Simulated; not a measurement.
# Ge2TbZn2, a composed functional: a self-consistent calculation at fixed positions

Program: an electronic-structure code (development build), plane waves with its own PAW datasets. The cell is a slab in vacuum. It was generated, and needn't be a real material.

## Input

Lengths are in Å, energies in eV and positions fractional. Keys for the starting density, mixing and convergence are left out.

```yaml
crystal:
  lattice:
    - [6.406086, 0.0, 0.0]
    - [1.513828, 4.138407, 0.0]
    - [0.0, 0.0, 16.495206]
  atoms:
    - { symbol: Ge, position: [0.554655, 0.696269, 0.036996] }
    - { symbol: Ge, position: [0.666902, 0.159884, 0.162167] }
    - { symbol: Tb, position: [0.212402, 0.8887, 0.211622] }
    - { symbol: Zn, position: [0.329587, 0.301463, 0.058921] }
    - { symbol: Zn, position: [0.897489, 0.548924, 0.122847] }
kpoints:
  mp_grid: { grid: [3, 4, 1], shift: [0.5, 0.0, 0.0] }
magnetization:
  spin_polarized: false
scf:
  occupations: { method: methfessel_paxton, width: 0.2459 }
  lower_state_search: "off"
hamiltonian:
  pseudopotentials: { kind: paw }
  xc:
    exchange: { pbe: { weight: 1.0, kappa: 1.031, mu: 0.2468 } }
    correlation: { pbe: { weight: 1.0, beta: 0.0838 } }
basis:
  ecutwfc: 420
```

## Result

- Free energy: -25241.7103 eV per cell, -5048.3421 eV per atom (its zero depends on the PAW datasets)
- Energy extrapolated to zero smearing: -25241.7254 eV per cell
- Valence electrons: 71
- k-points at the start of the run: 7
- Spin: not polarised

Electrons near each atom are the smooth valence density's integral over a sphere (radii in Å: Ge 1.40, Tb 1.40, Zn 1.40). The spheres may overlap, only waves up to 11 Å⁻¹ are summed, and the values aren't ionic charges.

| Atom | Electrons |
|---|---|
| Ge 1 | 12.73 |
| Ge 2 | 12.71 |
| Tb 3 | 16.75 |
| Zn 4 | 11.13 |
| Zn 5 | 11.18 |

Long-wave Fourier components of the smooth valence density, as its integral over the cell times exp(-iG·r), in electrons:

| h k l | d, Å | Re | Im |
|---|---|---|---|
| 0 0 1 | 16.495 | 44.7 | -45.4 |
| 0 0 2 | 8.248 | -0.92 | -44.9 |
| 1 0 0 | 6.016 | -10.8 | -3.55 |
| 1 0 1 | 5.652 | -16.0 | 2.04 |
| 1 0 -1 | 5.652 | -8.43 | 1.52 |
| 0 0 3 | 5.498 | -16.1 | -14.3 |
| 1 0 2 | 4.861 | -9.73 | 9.16 |
| 1 0 -2 | 4.861 | -17.8 | 1.77 |
| 0 1 0 | 4.138 | 0.70 | 3.84 |
| 1 1 0 | 4.137 | 0.66 | -5.65 |
| 0 0 4 | 4.124 | -0.77 | 1.69 |
| 1 0 3 | 4.059 | -2.02 | 2.88 |
| 1 0 -3 | 4.059 | -22.1 | -13.3 |
| 0 1 1 | 4.014 | -5.56 | -5.92 |

This state isn't known to be the ground state.
